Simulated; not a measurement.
# Sr2SbMnBr6, a composed functional: a self-consistent calculation at fixed positions

Program: an electronic-structure code (development build), plane waves with its own PAW datasets. The cell is a known structure type with other elements put in, at an estimated volume. It was generated, and needn't be a real material.

## Input

Lengths are in Å, energies in eV and positions fractional. Keys for the starting density, mixing and convergence are left out.

```yaml
crystal:
  lattice:
    - [0.0, 6.840297, 0.0]
    - [6.840297, 0.0, 0.0]
    - [3.420148, 3.420148, -4.975493]
  atoms:
    - { symbol: Sr, position: [0.258, 0.758, 0.484] }
    - { symbol: Sr, position: [0.758, 0.258, 0.484] }
    - { symbol: Sb, position: [0.001, 0.001, 0.998] }
    - { symbol: Mn, position: [0.496, 0.496, 0.008] }
    - { symbol: Br, position: [0.767, 0.767, 0.466] }
    - { symbol: Br, position: [0.232, 0.232, 0.536] }
    - { symbol: Br, position: [0.263, 0.263, 0.956] }
    - { symbol: Br, position: [0.263, 0.781, 0.956] }
    - { symbol: Br, position: [0.781, 0.781, 0.956] }
    - { symbol: Br, position: [0.781, 0.263, 0.956] }
kpoints:
  mp_grid: { grid: [3, 3, 4], shift: [0.5, 0.5, 0.5] }
magnetization:
  spin_polarized: false
scf:
  occupations: { method: fermi_dirac, width: 0.0656 }
  lower_state_search: "off"
hamiltonian:
  pseudopotentials: { kind: paw }
  xc: { exchange: { b88: 0.24, slater: 0.76 }, correlation: lda }
basis:
  ecutwfc: 420
```

## Result

- Free energy: -33580.7971 eV per cell, -3358.0797 eV per atom (its zero depends on the PAW datasets)
- Energy extrapolated to zero smearing: -33580.7336 eV per cell
- Valence electrons: 92
- k-points at the start of the run: 12
- Spin: not polarised

Electrons near each atom are the smooth valence density's integral over a sphere (radii in Å: Sr 1.40, Sb 1.40, Mn 1.40, Br 1.40). The spheres may overlap, only waves up to 11 Å⁻¹ are summed, and the values aren't ionic charges.

| Atom | Electrons |
|---|---|
| Sr 1 | 7.97 |
| Sr 2 | 7.97 |
| Sb 3 | 14.20 |
| Mn 4 | 14.60 |
| Br 5 | 6.36 |
| Br 6 | 6.44 |
| Br 7 | 6.40 |
| Br 8 | 6.40 |
| Br 9 | 6.40 |
| Br 10 | 6.40 |

Long-wave Fourier components of the smooth valence density, as its integral over the cell times exp(-iG·r), in electrons:

| h k l | d, Å | Re | Im |
|---|---|---|---|
| 0 1 0 | 5.637 | 1.45 | -0.61 |
| 0 1 1 | 5.637 | 1.45 | 0.61 |
| 1 0 0 | 5.637 | 1.45 | -0.61 |
| 1 0 1 | 5.637 | 1.45 | 0.61 |
| 0 0 1 | 4.976 | 20.6 | 3.73 |
| 1 1 1 | 4.837 | 21.0 | 0.00 |
| 1 -1 0 | 4.837 | 21.0 | 0.00 |
| 1 1 0 | 3.468 | 24.9 | -0.66 |
| 1 -1 1 | 3.468 | 24.9 | 0.65 |
| 1 -1 -1 | 3.468 | 24.9 | -0.65 |
| 1 1 2 | 3.468 | 24.9 | 0.66 |
| 0 2 1 | 3.420 | 24.6 | 0.00 |
| 2 0 1 | 3.420 | 24.6 | 0.00 |
| 0 1 2 | 2.985 | -2.89 | 1.20 |

This state isn't known to be the ground state.
